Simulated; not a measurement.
# F10Li4Rh2, revPBE +U: a self-consistent calculation at fixed positions

Program: an electronic-structure code (development build), plane waves with its own PAW datasets. The cell is a slab in vacuum. It was generated, and needn't be a real material.

## Input

Lengths are in Å, energies in eV and positions fractional. Keys for the starting density, mixing and convergence are left out.

```yaml
crystal:
  lattice:
    - [5.677043, 0.0, 0.0]
    - [-0.986442, 7.64347, 0.0]
    - [0.0, 0.0, 20.66523693]
  atoms:
    - { symbol: F, position: [0.736352, 0.750217, 0.41951061] }
    - { symbol: F, position: [0.22833, 0.223454, 0.42722528] }
    - { symbol: F, position: [0.728379, 0.642047, 0.58868122] }
    - { symbol: F, position: [0.151496, 0.536425, 0.48169094] }
    - { symbol: F, position: [0.715138, 0.097249, 0.44289377] }
    - { symbol: F, position: [0.386683, 0.187288, 0.55266068] }
    - { symbol: Li, position: [0.788549, 0.61159, 0.49170848] }
    - { symbol: Li, position: [0.377079, 0.685878, 0.4526182] }
    - { symbol: Li, position: [0.652475, 0.100361, 0.53389235] }
    - { symbol: Li, position: [0.088725, 0.006325, 0.57819618] }
    - { symbol: Rh, position: [0.94099, 0.954919, 0.41131878], spin: 1.0 }
    - { symbol: Rh, position: [0.223886, 0.367208, 0.51273594], spin: -1.0 }
    - { symbol: F, position: [0.015165, 0.910204, 0.50914985] }
    - { symbol: F, position: [0.965759, 0.301764, 0.55826278] }
    - { symbol: F, position: [0.490619, 0.794493, 0.52817948] }
    - { symbol: F, position: [0.522151, 0.445326, 0.48627282] }
kpoints:
  mp_grid: { grid: [3, 3, 1], shift: [0.5, 0.5, 0.0] }
magnetization:
  spin_polarized: true
scf:
  occupations: { method: fermi_dirac }
hamiltonian:
  pseudopotentials: { kind: paw }
  xc: revpbe
  hubbard:
    projectors: all-electron-ortho-atomic
    sites: [{ species: Rh, l: d, u_eff: 3.11 }]
efield:
  axis: 3
  dipole_correction: true
basis:
  ecutwfc: 420
```

## Result

- Free energy: -21729.2318 eV per cell, -1358.0770 eV per atom (its zero depends on the PAW datasets)
- Energy extrapolated to zero smearing: -21729.1672 eV per cell
- Valence electrons: 116
- k-points at the start of the run: 5
- Spin: collinear
- Total spin moment of the cell: about -1.4 μB

Electrons near each atom are the smooth valence density's integral over a sphere (radii in Å: F 0.96, Li 1.40, Rh 1.40). The spheres may overlap, only waves up to 11 Å⁻¹ are summed, and the values aren't ionic charges. The spin moments are the program's own, from other spheres that don't overlap.

| Atom | Electrons | Spin moment, μB |
|---|---|---|
| F 1 | 6.79 | 0.00 |
| F 2 | 6.63 | -0.07 |
| F 3 | 6.50 | -0.43 |
| F 4 | 7.17 | -0.08 |
| F 5 | 6.72 | 0.03 |
| F 6 | 6.78 | -0.02 |
| Li 7 | 3.36 | 0.00 |
| Li 8 | 3.76 | 0.00 |
| Li 9 | 3.33 | 0.00 |
| Li 10 | 3.60 | 0.00 |
| Rh 11 | 16.29 | 0.56 |
| Rh 12 | 18.47 | -0.74 |
| F 13 | 6.74 | 0.06 |
| F 14 | 6.82 | -0.08 |
| F 15 | 6.61 | -0.23 |
| F 16 | 6.83 | -0.04 |

Long-wave Fourier components of the smooth valence density, as its integral over the cell times exp(-iG·r), in electrons:

| h k l | d, Å | Re | Im |
|---|---|---|---|
| 0 0 1 | 20.665 | -108 | -6.74 |
| 0 0 2 | 10.333 | 85.7 | 10.7 |
| 0 1 0 | 7.644 | 3.60 | -6.53 |
| 0 1 1 | 7.169 | 1.79 | -2.27 |
| 0 1 -1 | 7.169 | -4.52 | 16.6 |
| 0 0 3 | 6.888 | -56.0 | -10.2 |
| 0 1 2 | 6.145 | -10.2 | 6.69 |
| 0 1 -2 | 6.145 | 1.24 | -23.9 |
| 1 0 0 | 5.630 | 11.7 | -2.70 |
| 1 0 1 | 5.432 | -6.34 | -1.26 |
| 1 0 -1 | 5.432 | -12.9 | 10.5 |
| 0 0 4 | 5.166 | 26.5 | 5.48 |
| 0 1 3 | 5.117 | 19.3 | -5.76 |
| 0 1 -3 | 5.117 | 4.59 | 25.3 |

This state isn't known to be the ground state.
